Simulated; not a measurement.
# Ba2Zn2F4, PBE: a self-consistent calculation at fixed positions

Program: an electronic-structure code (development build), plane waves with its own PAW datasets. The cell is a known structure type with other elements put in, then strained and with its atoms displaced. It was generated, and needn't be a real material.

## Input

Lengths are in Å, energies in eV and positions fractional. Keys for the starting density, mixing and convergence are left out.

```yaml
crystal:
  lattice:
    - [4.170352, 0.007276, 0.042272]
    - [0.007276, 4.124789, 0.018569]
    - [0.096186, 0.042252, 9.323243]
  atoms:
    - { symbol: Ba, position: [0.24722, 0.240267, 0.333185] }
    - { symbol: Ba, position: [0.747041, 0.751633, 0.663199] }
    - { symbol: Zn, position: [0.242107, 0.750491, 0.003665] }
    - { symbol: Zn, position: [0.742956, 0.243285, 0.001625] }
    - { symbol: F, position: [0.748967, 0.748684, 0.1505] }
    - { symbol: F, position: [0.242684, 0.257274, 0.852151] }
    - { symbol: F, position: [0.255946, 0.73943, 0.499925] }
    - { symbol: F, position: [0.752198, 0.24076, 0.498226] }
kpoints:
  mp_grid: { grid: [4, 5, 2], shift: [0.5, 0.0, 0.5] }
magnetization:
  spin_polarized: false
scf:
  occupations: { method: fermi_dirac, width: 0.0214 }
  lower_state_search: "off"
hamiltonian:
  pseudopotentials: { kind: paw }
  xc: pbe
basis:
  ecutwfc: 420
```

## Result

- Free energy: -21777.1068 eV per cell, -2722.1383 eV per atom (its zero depends on the PAW datasets)
- Energy extrapolated to zero smearing: -21777.1033 eV per cell
- Valence electrons: 72
- k-points at the start of the run: 20
- Spin: not polarised

Electrons near each atom are the smooth valence density's integral over a sphere (radii in Å: Ba 1.40, Zn 1.40, F 0.96). The spheres may overlap, only waves up to 11 Å⁻¹ are summed, and the values aren't ionic charges.

| Atom | Electrons |
|---|---|
| Ba 1 | 7.37 |
| Ba 2 | 7.36 |
| Zn 3 | 10.96 |
| Zn 4 | 10.96 |
| F 5 | 6.62 |
| F 6 | 6.61 |
| F 7 | 6.72 |
| F 8 | 6.72 |

Long-wave Fourier components of the smooth valence density, as its integral over the cell times exp(-iG·r), in electrons:

| h k l | d, Å | Re | Im |
|---|---|---|---|
| 0 0 1 | 9.322 | 8.67 | -0.63 |
| 0 0 2 | 4.661 | 23.5 | -0.59 |
| 1 0 0 | 4.170 | 0.12 | 0.00 |
| 0 1 0 | 4.125 | 0.43 | 0.01 |
| 1 0 1 | 3.836 | 1.55 | -0.08 |
| 0 1 1 | 3.784 | 1.66 | -0.58 |
| 1 0 -1 | 3.778 | -1.01 | -0.28 |
| 0 1 -1 | 3.759 | -1.49 | 0.23 |
| 1 0 2 | 3.140 | 16.7 | 0.37 |
| 0 0 3 | 3.107 | 2.44 | -0.55 |
| 0 1 2 | 3.103 | 17.8 | -0.07 |
| 1 0 -2 | 3.076 | -16.7 | -0.40 |
| 0 1 -2 | 3.075 | -17.0 | -0.01 |
| 1 1 0 | 2.937 | 10.0 | 1.13 |

This state isn't known to be the ground state.
